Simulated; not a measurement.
# Rb2NaCrF6, PBEsol: a self-consistent calculation at fixed positions

Program: an electronic-structure code (development build), plane waves with its own PAW datasets. The cell matches entry 1532266 of the Crystallography Open Database, at 0.986 times its volume per atom.

## Input

Lengths are in Å, energies in eV and positions fractional. Keys for the starting density, mixing and convergence are left out.

```yaml
crystal:
  lattice:
    - [0.0, 4.189595, 4.189595]
    - [4.189595, 0.0, 4.189595]
    - [4.189595, 4.189595, 0.0]
  atoms:
    - { symbol: Rb, position: [0.25, 0.25, 0.25] }
    - { symbol: Rb, position: [0.75, 0.75, 0.75] }
    - { symbol: Na, position: [0.5, 0.5, 0.5] }
    - { symbol: Cr, position: [0.0, 0.0, 0.0] }
    - { symbol: F, position: [0.77, 0.23, 0.23] }
    - { symbol: F, position: [0.23, 0.77, 0.23] }
    - { symbol: F, position: [0.23, 0.77, 0.77] }
    - { symbol: F, position: [0.77, 0.23, 0.77] }
    - { symbol: F, position: [0.23, 0.23, 0.77] }
    - { symbol: F, position: [0.77, 0.77, 0.23] }
kpoints:
  mp_grid: { grid: [4, 4, 4], shift: [0.0, 0.0, 0.0] }
magnetization:
  spin_polarized: false
scf:
  occupations: { method: cold, width: 0.084 }
  lower_state_search: "off"
hamiltonian:
  pseudopotentials: { kind: paw }
  xc: pbesol
basis:
  ecutwfc: 420
```

## Result

- Free energy: -16071.0435 eV per cell, -1607.1043 eV per atom (its zero depends on the PAW datasets)
- Energy extrapolated to zero smearing: -16071.0230 eV per cell
- Valence electrons: 83
- k-points at the start of the run: 8
- Spin: not polarised

Electrons near each atom are the smooth valence density's integral over a sphere (radii in Å: Rb 1.40, Na 1.40, Cr 1.40, F 0.96). The spheres may overlap, only waves up to 11 Å⁻¹ are summed, and the values aren't ionic charges.

| Atom | Electrons |
|---|---|
| Rb 1 | 7.47 |
| Rb 2 | 7.47 |
| Na 3 | 8.48 |
| Cr 4 | 14.27 |
| F 5 | 6.71 |
| F 6 | 6.71 |
| F 7 | 6.71 |
| F 8 | 6.71 |
| F 9 | 6.71 |
| F 10 | 6.71 |

Long-wave Fourier components of the smooth valence density, as its integral over the cell times exp(-iG·r), in electrons:

| h k l | d, Å | Re | Im |
|---|---|---|---|
| 0 0 1 | 4.838 | 8.65 | 0.00 |
| 0 1 0 | 4.838 | 8.65 | 0.00 |
| 1 0 0 | 4.838 | 8.65 | 0.00 |
| 1 1 1 | 4.838 | 8.65 | 0.00 |
| 0 1 1 | 4.190 | 19.6 | 0.00 |
| 1 0 1 | 4.190 | 19.6 | 0.00 |
| 1 1 0 | 4.190 | 19.6 | 0.00 |
| 1 2 1 | 2.962 | 13.7 | 0.00 |
| 2 1 1 | 2.962 | 13.7 | 0.00 |
| 0 1 -1 | 2.962 | 13.7 | 0.00 |
| 1 0 -1 | 2.962 | 13.7 | 0.00 |
| 1 1 2 | 2.962 | 13.7 | 0.00 |
| 1 -1 0 | 2.962 | 13.7 | 0.00 |
| 0 1 2 | 2.526 | 0.86 | 0.00 |

This state isn't known to be the ground state.
